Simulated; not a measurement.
# TmN, PBE +U with spin-orbit coupling: a self-consistent calculation at fixed positions

Program: an electronic-structure code (development build), plane waves with its own PAW datasets. The cell is a known structure type with other elements put in, at an estimated volume. It was generated, and needn't be a real material.

## Input

Lengths are in Å, energies in eV and positions fractional. Keys for the starting density, mixing and convergence are left out.

```yaml
crystal:
  lattice:
    - [0.0, 2.40758489, 2.40758489]
    - [2.40758489, 0.0, 2.40758489]
    - [2.40758489, 2.40758489, 0.0]
  atoms:
    - { symbol: Tm, position: [0.0, 0.0, 0.0] }
    - { symbol: "N", position: [0.5, 0.5, 0.5] }
kpoints:
  mp_grid: { grid: [6, 6, 6], shift: [0.0, 0.0, 0.0] }
magnetization:
  noncollinear: true
  spin_orbit: true
scf:
  occupations: { method: fermi_dirac }
hamiltonian:
  pseudopotentials: { kind: paw_fr }
  xc: pbe
  hubbard:
    projectors: all-electron-ortho-atomic
    sites: [{ species: Tm, l: f, u: 5.19, j: 0.79 }]
basis:
  ecutwfc: 420
```

## Result

- Free energy: -13312.2509 eV per cell, -6656.1255 eV per atom (its zero depends on the PAW datasets)
- Energy extrapolated to zero smearing: -13312.2419 eV per cell
- Valence electrons: 28
- k-points at the start of the run: 112 (the crystal's symmetry wasn't imposed)
- Spin: spinor wavefunctions, with every site's spin moment under 0.01 μB

Electrons near each atom are the smooth valence density's integral over a sphere (radii in Å: Tm 1.40, N 1.02). The spheres may overlap, only waves up to 11 Å⁻¹ are summed, and the values aren't ionic charges.

| Atom | Electrons |
|---|---|
| Tm 1 | 20.90 |
| N 2 | 4.84 |

Eigenvalues of the Hubbard occupation matrices (spin and orbital together):

- Tm 1 4f: 0.06 0.06 1.00 1.00 1.00 1.00 1.00 1.00 1.00 1.00 1.00 1.00 1.00 1.00

Long-wave Fourier components of the smooth valence density, as its integral over the cell times exp(-iG·r), in electrons:

| h k l | d, Å | Re | Im |
|---|---|---|---|
| 0 0 1 | 2.780 | 11.6 | 0.00 |
| 0 1 0 | 2.780 | 11.6 | 0.00 |
| 1 0 0 | 2.780 | 11.6 | 0.00 |
| 1 1 1 | 2.780 | 11.6 | 0.00 |
| 0 1 1 | 2.408 | 16.3 | 0.00 |
| 1 0 1 | 2.408 | 16.3 | 0.00 |
| 1 1 0 | 2.408 | 16.3 | 0.00 |
| 0 1 -1 | 1.702 | 11.0 | 0.00 |
| 1 0 -1 | 1.702 | 11.0 | 0.00 |
| 1 1 2 | 1.702 | 11.0 | 0.00 |
| 1 -1 0 | 1.702 | 11.0 | 0.00 |
| 1 2 1 | 1.702 | 11.0 | 0.00 |
| 2 1 1 | 1.702 | 11.0 | 0.00 |
| 0 1 2 | 1.452 | 6.77 | 0.00 |

A later search on this cell and these settings reached a lower state, so the state above isn't the ground state. An open f shell has many self-consistent states, and a run often ends in a higher one.
